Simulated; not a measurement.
# H2Sb2O8, a composed functional: a self-consistent calculation at fixed positions

Program: an electronic-structure code (development build), plane waves with its own PAW datasets. The cell is a known structure type with other elements put in, then strained and with its atoms displaced. It was generated, and needn't be a real material.

## Input

Lengths are in Å, energies in eV and positions fractional. Keys for the starting density, mixing and convergence are left out.

```yaml
crystal:
  lattice:
    - [4.327896, 0.041877, -0.033781]
    - [0.060493, 6.44525, -0.052625]
    - [-0.333984, -0.043122, 4.969765]
  atoms:
    - { symbol: H, position: [0.693804, 0.260517, 0.105525] }
    - { symbol: H, position: [0.305695, 0.769076, 0.895927] }
    - { symbol: Sb, position: [0.217722, 0.240225, 0.683348] }
    - { symbol: Sb, position: [0.77482, 0.753643, 0.331337] }
    - { symbol: O, position: [0.85718, 0.222518, 0.811658] }
    - { symbol: O, position: [0.194577, 0.742848, 0.184112] }
    - { symbol: O, position: [0.386907, 0.229099, 0.047343] }
    - { symbol: O, position: [0.642484, 0.739506, 0.971856] }
    - { symbol: O, position: [0.805809, 0.05938, 0.2774] }
    - { symbol: O, position: [0.174066, 0.552013, 0.68928] }
    - { symbol: O, position: [0.193875, 0.920821, 0.699756] }
    - { symbol: O, position: [0.796714, 0.453864, 0.245345] }
kpoints:
  mp_grid: { grid: [4, 3, 4], shift: [0.0, 0.5, 0.0] }
magnetization:
  spin_polarized: false
scf:
  occupations: { method: fermi_dirac, width: 0.0456 }
  lower_state_search: "off"
hamiltonian:
  pseudopotentials: { kind: paw }
  xc: { exchange: r2scan, correlation: pbe }
basis:
  ecutwfc: 500
```

## Result

- Free energy: -17553.3806 eV per cell, -1462.7817 eV per atom (its zero depends on the PAW datasets)
- Energy extrapolated to zero smearing: -17553.3333 eV per cell
- Valence electrons: 80
- k-points at the start of the run: 26
- Spin: not polarised

Electrons near each atom are the smooth valence density's integral over a sphere (radii in Å: H 0.66, Sb 1.40, O 0.95). The spheres may overlap, only waves up to 11 Å⁻¹ are summed, and the values aren't ionic charges.

| Atom | Electrons |
|---|---|
| H 1 | 0.52 |
| H 2 | 0.48 |
| Sb 3 | 13.88 |
| Sb 4 | 13.55 |
| O 5 | 5.75 |
| O 6 | 5.53 |
| O 7 | 5.61 |
| O 8 | 5.62 |
| O 9 | 5.48 |
| O 10 | 5.47 |
| O 11 | 5.50 |
| O 12 | 5.50 |

Long-wave Fourier components of the smooth valence density, as its integral over the cell times exp(-iG·r), in electrons:

| h k l | d, Å | Re | Im |
|---|---|---|---|
| 0 1 0 | 6.444 | 1.65 | 0.94 |
| 0 0 1 | 4.966 | 1.16 | -0.63 |
| 1 0 0 | 4.315 | 8.86 | 0.28 |
| 0 1 -1 | 3.965 | -18.1 | -2.84 |
| 0 1 1 | 3.904 | 17.3 | -0.44 |
| 1 1 0 | 3.616 | -10.4 | -1.03 |
| 1 -1 0 | 3.556 | 10.1 | 0.31 |
| 1 0 -1 | 3.385 | -32.9 | -1.11 |
| 0 2 0 | 3.222 | -23.6 | -3.83 |
| 1 0 1 | 3.143 | 16.2 | 4.52 |
| 1 1 -1 | 3.028 | -2.62 | -1.33 |
| 1 -1 -1 | 2.966 | 2.37 | -1.30 |
| 1 1 1 | 2.828 | 9.32 | -1.75 |
| 1 -1 1 | 2.822 | -9.58 | -0.64 |

This state isn't known to be the ground state.
